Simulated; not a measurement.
# O4Cl2Cd2Bi2, PBE: a self-consistent calculation at fixed positions

Program: an electronic-structure code (development build), plane waves with its own PAW datasets. The cell is strained, with displaced atoms. It was generated, and needn't be a real material.

## Input

Lengths are in Å, energies in eV and positions fractional. Keys for the starting density, mixing and convergence are left out.

```yaml
crystal:
  lattice:
    - [7.760737, -0.028293, 0.013876]
    - [-0.015436, 4.258689, -0.007607]
    - [-1.227804, -0.006394, 6.105389]
  atoms:
    - { symbol: O, position: [0.828925, 0.278788, 0.521792] }
    - { symbol: O, position: [0.128886, 0.766846, 0.461181] }
    - { symbol: O, position: [0.403558, 0.28341, 0.534299] }
    - { symbol: O, position: [0.601922, 0.761585, 0.419958] }
    - { symbol: Cl, position: [0.800023, 0.774822, 0.02203] }
    - { symbol: Cl, position: [0.229786, 0.284106, 0.955644] }
    - { symbol: Cd, position: [0.902822, 0.742637, 0.684988] }
    - { symbol: Cd, position: [0.09862, 0.248501, 0.343025] }
    - { symbol: Bi, position: [0.568532, 0.215532, 0.314417] }
    - { symbol: Bi, position: [0.407397, 0.728171, 0.690027] }
kpoints:
  mp_grid: { grid: [3, 4, 3], shift: [0.5, 0.0, 0.0] }
magnetization:
  spin_polarized: false
scf:
  occupations: { method: fermi_dirac }
  lower_state_search: "off"
hamiltonian:
  pseudopotentials: { kind: paw }
  xc: pbe
basis:
  ecutwfc: 420
```

## Result

- Free energy: -45731.2826 eV per cell, -4573.1283 eV per atom (its zero depends on the PAW datasets)
- Energy extrapolated to zero smearing: -45731.2826 eV per cell
- Valence electrons: 108
- k-points at the start of the run: 19
- Spin: not polarised

Electrons near each atom are the smooth valence density's integral over a sphere (radii in Å: O 0.95, Cl 1.28, Cd 1.40, Bi 1.40). The spheres may overlap, only waves up to 11 Å⁻¹ are summed, and the values aren't ionic charges.

| Atom | Electrons |
|---|---|
| O 1 | 5.56 |
| O 2 | 5.54 |
| O 3 | 5.72 |
| O 4 | 5.65 |
| Cl 5 | 6.22 |
| Cl 6 | 6.19 |
| Cd 7 | 18.60 |
| Cd 8 | 18.54 |
| Bi 9 | 12.96 |
| Bi 10 | 12.62 |

Long-wave Fourier components of the smooth valence density, as its integral over the cell times exp(-iG·r), in electrons:

| h k l | d, Å | Re | Im |
|---|---|---|---|
| 1 0 0 | 7.611 | 7.44 | -0.94 |
| 0 0 1 | 6.107 | -36.3 | 0.26 |
| 1 0 -1 | 5.295 | 2.86 | -1.43 |
| 1 0 1 | 4.365 | -5.76 | 3.53 |
| 0 1 0 | 4.259 | -1.17 | 0.30 |
| 2 0 0 | 3.805 | 12.3 | 2.10 |
| 1 -1 0 | 3.729 | 14.2 | -0.28 |
| 1 1 0 | 3.704 | -15.4 | 4.89 |
| 2 0 -1 | 3.557 | 27.2 | 6.47 |
| 0 1 -1 | 3.499 | 35.9 | 7.58 |
| 0 1 1 | 3.487 | -34.4 | -1.48 |
| 1 -1 -1 | 3.322 | -3.04 | -0.83 |
| 1 1 -1 | 3.315 | 2.67 | -0.19 |
| 1 -1 1 | 3.059 | 12.5 | 1.85 |

This state isn't known to be the ground state.
